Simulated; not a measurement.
# Rb4Al2O8Li2, r2SCAN: a self-consistent calculation at fixed positions

Program: an electronic-structure code (development build), plane waves with its own PAW datasets. The cell is disordered. It was generated, and needn't be a real material.

## Input

Lengths are in Å, energies in eV and positions fractional. Keys for the starting density, mixing and convergence are left out.

```yaml
crystal:
  lattice:
    - [5.766497, 0.016401, -0.446473]
    - [-0.091305, 7.135151, 0.138822]
    - [-0.687901, 0.403779, 7.118918]
  atoms:
    - { symbol: Rb, position: [0.456247, 0.252146, 0.516305] }
    - { symbol: Rb, position: [0.924206, 0.857484, 0.334993] }
    - { symbol: Al, position: [0.877106, 0.020081, 0.707197] }
    - { symbol: Al, position: [0.40589, 0.779813, 0.252716] }
    - { symbol: O, position: [0.496672, 0.642116, 0.956748] }
    - { symbol: O, position: [0.785635, 0.524388, 0.808332] }
    - { symbol: Rb, position: [0.799452, 0.394218, 0.167595] }
    - { symbol: Rb, position: [0.255138, 0.142082, 0.021935] }
    - { symbol: O, position: [0.211317, 0.509239, 0.867139] }
    - { symbol: O, position: [0.755768, 0.05624, 0.001546] }
    - { symbol: Li, position: [0.522515, 0.901084, 0.80379] }
    - { symbol: Li, position: [0.575977, 0.666736, 0.57543] }
    - { symbol: O, position: [0.22805, 0.667521, 0.643389] }
    - { symbol: O, position: [0.115224, 0.35426, 0.692809] }
    - { symbol: O, position: [0.006925, 0.647502, 0.949837] }
    - { symbol: O, position: [0.197629, 0.979472, 0.640917] }
kpoints:
  mp_grid: { grid: [3, 3, 3], shift: [0.5, 0.0, 0.0] }
magnetization:
  spin_polarized: false
scf:
  occupations: { method: fermi_dirac, width: 0.0663 }
  lower_state_search: "off"
hamiltonian:
  pseudopotentials: { kind: paw }
  xc: r2scan
basis:
  ecutwfc: 500
```

## Result

- Free energy: -19130.7704 eV per cell, -1195.6731 eV per atom (its zero depends on the PAW datasets)
- Energy extrapolated to zero smearing: -19130.7411 eV per cell
- Valence electrons: 96
- k-points at the start of the run: 14
- Spin: not polarised

Electrons near each atom are the smooth valence density's integral over a sphere (radii in Å: Rb 1.40, Al 1.40, O 0.95, Li 1.40). The spheres may overlap, only waves up to 11 Å⁻¹ are summed, and the values aren't ionic charges.

| Atom | Electrons |
|---|---|
| Rb 1 | 7.52 |
| Rb 2 | 7.56 |
| Al 3 | 1.90 |
| Al 4 | 1.71 |
| O 5 | 5.38 |
| O 6 | 5.37 |
| Rb 7 | 7.51 |
| Rb 8 | 7.53 |
| O 9 | 5.26 |
| O 10 | 5.52 |
| Li 11 | 3.03 |
| Li 12 | 2.85 |
| O 13 | 5.30 |
| O 14 | 5.40 |
| O 15 | 5.32 |
| O 16 | 5.54 |

Long-wave Fourier components of the smooth valence density, as its integral over the cell times exp(-iG·r), in electrons:

| h k l | d, Å | Re | Im |
|---|---|---|---|
| 0 1 0 | 7.116 | -6.57 | 2.99 |
| 0 0 1 | 7.036 | 11.2 | 17.8 |
| 1 0 0 | 5.697 | 5.98 | -6.21 |
| 0 1 1 | 5.205 | -9.82 | -8.76 |
| 1 0 -1 | 4.855 | -12.2 | 7.67 |
| 0 1 -1 | 4.823 | -3.18 | 9.44 |
| 1 1 0 | 4.452 | -2.45 | 1.49 |
| 1 -1 0 | 4.443 | -0.34 | -3.65 |
| 1 -1 -1 | 4.109 | 2.53 | 11.5 |
| 1 0 1 | 4.097 | 16.9 | 7.60 |
| 1 1 -1 | 3.918 | -6.59 | 1.10 |
| 1 1 1 | 3.623 | -1.49 | -9.61 |
| 0 2 0 | 3.558 | 5.48 | -7.38 |
| 0 0 2 | 3.518 | 6.59 | -3.02 |

This state isn't known to be the ground state.
